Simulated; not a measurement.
# Ge2EuRh2, r2SCAN +U: a self-consistent calculation at fixed positions

Program: an electronic-structure code (development build), plane waves with its own PAW datasets. The cell is a crystal's, with a point defect. It was generated, and needn't be a real material.

## Input

Lengths are in Å, energies in eV and positions fractional. Keys for the starting density, mixing and convergence are left out.

```yaml
crystal:
  lattice:
    - [-0.038591, 4.203998, 0.056325]
    - [4.139589, -0.038591, 0.07397]
    - [1.958856, 2.012922, -5.108996]
  atoms:
    - { symbol: Ge, position: [0.351476, 0.341208, 0.24224] }
    - { symbol: Ge, position: [0.638064, 0.622822, 0.71567] }
    - { symbol: Eu, position: [0.062674, 0.000649, 0.98218] }
    - { symbol: Rh, position: [0.743529, 0.246901, 0.512826] }
    - { symbol: Rh, position: [0.232879, 0.729682, 0.516971] }
kpoints:
  mp_grid: { grid: [5, 5, 4], shift: [0.5, 0.0, 0.0] }
magnetization:
  spin_polarized: false
scf:
  occupations: { method: fermi_dirac, width: 0.0442 }
hamiltonian:
  pseudopotentials: { kind: paw }
  xc: r2scan
  hubbard:
    projectors: all-electron-ortho-atomic
    sites:
      - { species: Eu, l: f, u_eff: 4.45 }
      - { species: Rh, l: d, u_eff: 1.7 }
basis:
  ecutwfc: 500
```

## Result

- Free energy: -30210.0418 eV per cell, -6042.0084 eV per atom (its zero depends on the PAW datasets)
- Energy extrapolated to zero smearing: -30210.0330 eV per cell
- Valence electrons: 79
- k-points at the start of the run: 51
- Spin: not polarised

Electrons near each atom are the smooth valence density's integral over a sphere (radii in Å: Ge 1.40, Eu 1.40, Rh 1.40). The spheres may overlap, only waves up to 11 Å⁻¹ are summed, and the values aren't ionic charges.

| Atom | Electrons |
|---|---|
| Ge 1 | 13.25 |
| Ge 2 | 13.73 |
| Eu 3 | 14.60 |
| Rh 4 | 16.64 |
| Rh 5 | 16.60 |

Eigenvalues of the Hubbard occupation matrices (for one spin):

- Eu 3 4f: 0.01 0.02 0.02 0.03 1.00 1.00 1.00
- Rh 4 4d: 0.76 0.84 0.86 0.87 0.89
- Rh 5 4d: 0.76 0.84 0.86 0.87 0.89

Long-wave Fourier components of the smooth valence density, as its integral over the cell times exp(-iG·r), in electrons:

| h k l | d, Å | Re | Im |
|---|---|---|---|
| 0 0 1 | 5.170 | -17.4 | 3.95 |
| 1 0 0 | 3.931 | -2.10 | -4.92 |
| 0 1 0 | 3.890 | -3.67 | -1.75 |
| 1 0 1 | 3.856 | -5.25 | -5.85 |
| 0 1 1 | 3.794 | -2.81 | -2.59 |
| 1 -1 0 | 2.977 | 6.42 | -5.15 |
| 1 1 1 | 2.920 | 5.95 | 1.49 |
| 1 0 -1 | 2.701 | 21.6 | -5.84 |
| 0 1 -1 | 2.696 | 24.7 | -1.07 |
| 1 0 2 | 2.630 | 21.0 | 2.45 |
| 0 1 2 | 2.603 | 19.8 | 6.76 |
| 1 1 0 | 2.592 | 22.2 | -0.97 |
| 1 -1 1 | 2.587 | 25.3 | -4.03 |
| 0 0 2 | 2.585 | 9.25 | -6.28 |

This state isn't known to be the ground state.
